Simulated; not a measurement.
# Ga2MnCo, r2SCAN: a self-consistent calculation at fixed positions

Program: an electronic-structure code (development build), plane waves with its own PAW datasets. The cell is disordered. It was generated, and needn't be a real material.

## Input

Lengths are in Å, energies in eV and positions fractional. Keys for the starting density, mixing and convergence are left out.

```yaml
crystal:
  lattice:
    - [3.704018, -0.426007, -0.008345]
    - [0.308572, 4.299419, 0.131007]
    - [0.195163, -0.386145, 3.432152]
  atoms:
    - { symbol: Ga, position: [0.607653, 0.180967, 0.016192] }
    - { symbol: Ga, position: [0.461845, 0.669278, 0.757316] }
    - { symbol: Mn, position: [0.103118, 0.186294, 0.511093] }
    - { symbol: Co, position: [0.909944, 0.661184, 0.221477] }
kpoints:
  mp_grid: { grid: [5, 4, 5], shift: [0.0, 0.0, 0.0] }
magnetization:
  spin_polarized: false
scf:
  occupations: { method: gaussian, width: 0.2108 }
  lower_state_search: "off"
hamiltonian:
  pseudopotentials: { kind: paw }
  xc: r2scan
basis:
  ecutwfc: 500
```

## Result

- Free energy: -16613.3681 eV per cell, -4153.3420 eV per atom (its zero depends on the PAW datasets)
- Energy extrapolated to zero smearing: -16613.3009 eV per cell
- Valence electrons: 58
- k-points at the start of the run: 51
- Spin: not polarised

Electrons near each atom are the smooth valence density's integral over a sphere (radii in Å: Ga 1.40, Mn 1.40, Co 1.39). The spheres may overlap, only waves up to 11 Å⁻¹ are summed, and the values aren't ionic charges.

| Atom | Electrons |
|---|---|
| Ga 1 | 12.46 |
| Ga 2 | 12.37 |
| Mn 3 | 14.60 |
| Co 4 | 16.80 |

Long-wave Fourier components of the smooth valence density, as its integral over the cell times exp(-iG·r), in electrons:

| h k l | d, Å | Re | Im |
|---|---|---|---|
| 0 1 0 | 4.296 | -3.62 | 0.58 |
| 1 0 0 | 3.717 | 3.37 | 4.33 |
| 0 0 1 | 3.442 | 1.31 | -3.75 |
| 1 -1 0 | 2.866 | 3.27 | -2.69 |
| 0 1 -1 | 2.790 | -3.92 | 1.45 |
| 1 1 0 | 2.760 | -5.39 | -2.29 |
| 1 0 1 | 2.610 | -3.56 | -4.67 |
| 0 1 1 | 2.594 | 0.81 | 5.16 |
| 1 0 -1 | 2.449 | -20.7 | 27.3 |
| 1 -1 1 | 2.318 | -32.9 | -6.11 |
| 1 1 -1 | 2.154 | -8.58 | 1.65 |
| 1 1 1 | 2.152 | 13.2 | 29.0 |
| 0 2 0 | 2.148 | -18.6 | -26.6 |
| 1 -1 -1 | 2.103 | 4.25 | -11.5 |

This state isn't known to be the ground state.
